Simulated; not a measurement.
# Sn2, a composed functional: a self-consistent calculation at fixed positions

Program: an electronic-structure code (development build), plane waves with its own PAW datasets. The cell is a known structure type with other elements put in, then strained and with its atoms displaced. It was generated, and needn't be a real material.

## Input

Lengths are in Å, energies in eV and positions fractional. Keys for the starting density, mixing and convergence are left out.

```yaml
crystal:
  lattice:
    - [0.022658, 3.029813, 3.094886]
    - [3.248301, -0.099827, 3.217372]
    - [3.312513, 3.21651, -0.164039]
  atoms:
    - { symbol: Sn, position: [0.992459, 0.950204, 0.022265] }
    - { symbol: Sn, position: [0.256873, 0.260407, 0.217084] }
kpoints:
  mp_grid: { grid: [5, 5, 5], shift: [0.5, 0.0, 0.5] }
magnetization:
  spin_polarized: false
scf:
  occupations: { method: fermi_dirac }
  lower_state_search: "off"
hamiltonian:
  pseudopotentials: { kind: paw }
  xc: { exchange: rpbe, correlation: lda }
basis:
  ecutwfc: 420
```

## Result

- Free energy: -12178.9973 eV per cell, -6089.4987 eV per atom (its zero depends on the PAW datasets)
- Energy extrapolated to zero smearing: -12178.9933 eV per cell
- Valence electrons: 28
- k-points at the start of the run: 63
- Spin: not polarised

Electrons near each atom are the smooth valence density's integral over a sphere (radii in Å: Sn 1.40). The spheres may overlap, only waves up to 11 Å⁻¹ are summed, and the values aren't ionic charges.

| Atom | Electrons |
|---|---|
| Sn 1 | 12.42 |
| Sn 2 | 12.42 |

Long-wave Fourier components of the smooth valence density, as its integral over the cell times exp(-iG·r), in electrons:

| h k l | d, Å | Re | Im |
|---|---|---|---|
| 0 0 1 | 3.885 | 11.8 | -11.0 |
| 0 1 0 | 3.785 | 8.69 | -6.77 |
| 1 1 1 | 3.627 | 8.31 | 11.5 |
| 1 0 0 | 3.592 | 9.01 | -8.98 |
| 0 1 1 | 3.268 | -0.04 | 0.27 |
| 1 1 0 | 3.228 | -0.50 | 3.97 |
| 1 0 1 | 3.163 | 0.08 | -2.17 |
| 0 1 -1 | 2.367 | 12.0 | 1.09 |
| 1 0 -1 | 2.309 | 12.2 | -0.38 |
| 1 1 2 | 2.303 | 12.2 | 2.38 |
| 1 2 1 | 2.284 | 11.4 | 3.32 |
| 1 -1 0 | 2.244 | 11.8 | -1.44 |
| 2 1 1 | 2.165 | 11.3 | 1.84 |
| 1 1 -1 | 2.006 | 2.89 | -2.40 |

This state isn't known to be the ground state.
